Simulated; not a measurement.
# Sn3F6, LDA: a self-consistent calculation at fixed positions

Program: an electronic-structure code (development build), plane waves with its own PAW datasets. The cell is disordered. It was generated, and needn't be a real material.

## Input

Lengths are in Å, energies in eV and positions fractional. Keys for the starting density, mixing and convergence are left out.

```yaml
crystal:
  lattice:
    - [6.755678, 0.220732, -0.422094]
    - [-0.315555, 5.719849, -0.351618]
    - [-0.231172, -0.358646, 5.372423]
  atoms:
    - { symbol: Sn, position: [0.365652, 0.766933, 0.064429] }
    - { symbol: Sn, position: [0.900667, 0.617825, 0.681312] }
    - { symbol: Sn, position: [0.421421, 0.319844, 0.48239] }
    - { symbol: F, position: [0.520419, 0.845366, 0.595978] }
    - { symbol: F, position: [0.759656, 0.997868, 0.063233] }
    - { symbol: F, position: [0.030441, 0.940554, 0.337628] }
    - { symbol: F, position: [0.081399, 0.157696, 0.725568] }
    - { symbol: F, position: [0.973032, 0.305844, 0.223228] }
    - { symbol: F, position: [0.669902, 0.373192, 0.014595] }
kpoints:
  mp_grid: { grid: [3, 3, 4], shift: [0.0, 0.0, 0.0] }
magnetization:
  spin_polarized: false
scf:
  occupations: { method: fermi_dirac }
  lower_state_search: "off"
hamiltonian:
  pseudopotentials: { kind: paw }
  xc: lda
basis:
  ecutwfc: 420
```

## Result

- Free energy: -22389.3292 eV per cell, -2487.7032 eV per atom (its zero depends on the PAW datasets)
- Energy extrapolated to zero smearing: -22389.2240 eV per cell
- Valence electrons: 84
- k-points at the start of the run: 19
- Spin: not polarised

Electrons near each atom are the smooth valence density's integral over a sphere (radii in Å: Sn 1.40, F 0.96). The spheres may overlap, only waves up to 11 Å⁻¹ are summed, and the values aren't ionic charges.

| Atom | Electrons |
|---|---|
| Sn 1 | 11.73 |
| Sn 2 | 11.66 |
| Sn 3 | 11.71 |
| F 4 | 6.53 |
| F 5 | 6.44 |
| F 6 | 6.46 |
| F 7 | 6.49 |
| F 8 | 6.45 |
| F 9 | 6.48 |

Long-wave Fourier components of the smooth valence density, as its integral over the cell times exp(-iG·r), in electrons:

| h k l | d, Å | Re | Im |
|---|---|---|---|
| 1 0 0 | 6.730 | 1.00 | 2.52 |
| 0 1 0 | 5.691 | 1.34 | 0.10 |
| 0 0 1 | 5.314 | -1.52 | -0.54 |
| 1 -1 0 | 4.417 | 1.41 | 0.86 |
| 1 0 -1 | 4.414 | 2.02 | 5.53 |
| 1 1 0 | 4.278 | 3.83 | -7.70 |
| 0 1 -1 | 4.158 | 7.83 | 11.2 |
| 1 0 1 | 3.964 | -4.39 | 8.62 |
| 0 1 1 | 3.658 | -2.36 | -1.02 |
| 1 1 -1 | 3.641 | 12.8 | 8.16 |
| 1 -1 1 | 3.442 | -8.14 | 13.9 |
| 2 0 0 | 3.365 | 17.2 | 13.3 |
| 1 -1 -1 | 3.353 | -23.1 | 8.29 |
| 1 1 1 | 3.091 | 17.4 | -23.1 |

This state isn't known to be the ground state.
